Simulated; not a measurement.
# Ge2Tm2Cu2, RPBE +U with spin-orbit coupling: a self-consistent calculation at fixed positions

Program: an electronic-structure code (development build), plane waves with its own PAW datasets. The cell is a known structure type with other elements put in, at an estimated volume. It was generated, and needn't be a real material.

## Input

Lengths are in Å, energies in eV and positions fractional. Keys for the starting density, mixing and convergence are left out.

```yaml
crystal:
  lattice:
    - [4.218527, 0.0, 0.0]
    - [-2.109263, 3.653352, 0.0]
    - [0.0, 0.0, 7.318644]
  atoms:
    - { symbol: Ge, position: [0.3333, 0.6667, 0.75] }
    - { symbol: Ge, position: [0.6666, 0.3333, 0.25] }
    - { symbol: Tm, position: [0.0, 0.0, 0.0] }
    - { symbol: Tm, position: [0.0, 0.0, 0.5] }
    - { symbol: Cu, position: [0.3333, 0.6667, 0.25] }
    - { symbol: Cu, position: [0.6666, 0.3333, 0.75] }
kpoints:
  mp_grid: { grid: [5, 5, 3], shift: [0.0, 0.0, 0.0] }
magnetization:
  noncollinear: true
  spin_orbit: true
scf:
  occupations: { method: fermi_dirac, width: 0.1043 }
hamiltonian:
  pseudopotentials: { kind: paw_fr }
  xc: rpbe
  hubbard:
    projectors: all-electron-ortho-atomic
    sites: [{ species: Cu, l: d, u: 4.42, j: 0.69 }]
basis:
  ecutwfc: 420
```

## Result

- Free energy: -47742.4757 eV per cell, -7957.0793 eV per atom (its zero depends on the PAW datasets)
- Energy extrapolated to zero smearing: -47742.0877 eV per cell
- Valence electrons: 112
- k-points at the start of the run: 18
- Spin: spinor wavefunctions, with every site's spin moment under 0.01 μB

Electrons near each atom are the smooth valence density's integral over a sphere (radii in Å: Ge 1.40, Tm 1.40, Cu 1.40). The spheres may overlap, only waves up to 11 Å⁻¹ are summed, and the values aren't ionic charges.

| Atom | Electrons |
|---|---|
| Ge 1 | 13.20 |
| Ge 2 | 13.20 |
| Tm 3 | 20.86 |
| Tm 4 | 20.86 |
| Cu 5 | 18.79 |
| Cu 6 | 18.79 |

Eigenvalues of the Hubbard occupation matrices (spin and orbital together):

- Cu 5 3d: 0.97 0.97 0.97 0.97 0.98 0.98 0.98 0.98 0.98 0.98
- Cu 6 3d: 0.97 0.97 0.97 0.97 0.98 0.98 0.98 0.98 0.98 0.98

Long-wave Fourier components of the smooth valence density, as the integral over the cell of the density times exp(-iG·r), in electrons:

| h k l | d, Å | Re | Im |
|---|---|---|---|
| 0 0 2 | 3.659 | -18.2 | 0.00 |
| 0 1 0 | 3.653 | 8.24 | 0.00 |
| 1 0 0 | 3.653 | 8.22 | -0.01 |
| 1 -1 0 | 3.653 | 8.22 | -0.01 |
| 0 1 1 | 3.269 | 8.60 | 0.00 |
| 0 1 -1 | 3.269 | -8.60 | 0.00 |
| 1 0 1 | 3.269 | -8.59 | 0.00 |
| 1 0 -1 | 3.269 | 8.59 | 0.00 |
| 1 -1 1 | 3.269 | 8.59 | 0.00 |
| 1 -1 -1 | 3.269 | -8.59 | 0.00 |
| 0 1 2 | 2.585 | 51.0 | 0.00 |
| 0 1 -2 | 2.585 | 51.0 | 0.00 |
| 1 0 2 | 2.585 | 51.0 | 0.01 |
| 1 0 -2 | 2.585 | 51.0 | 0.01 |

A later search on this cell and these settings reached a state 50 meV per atom lower, so the state above isn't the ground state. An open f shell has many self-consistent states, and a run often ends in a higher one.
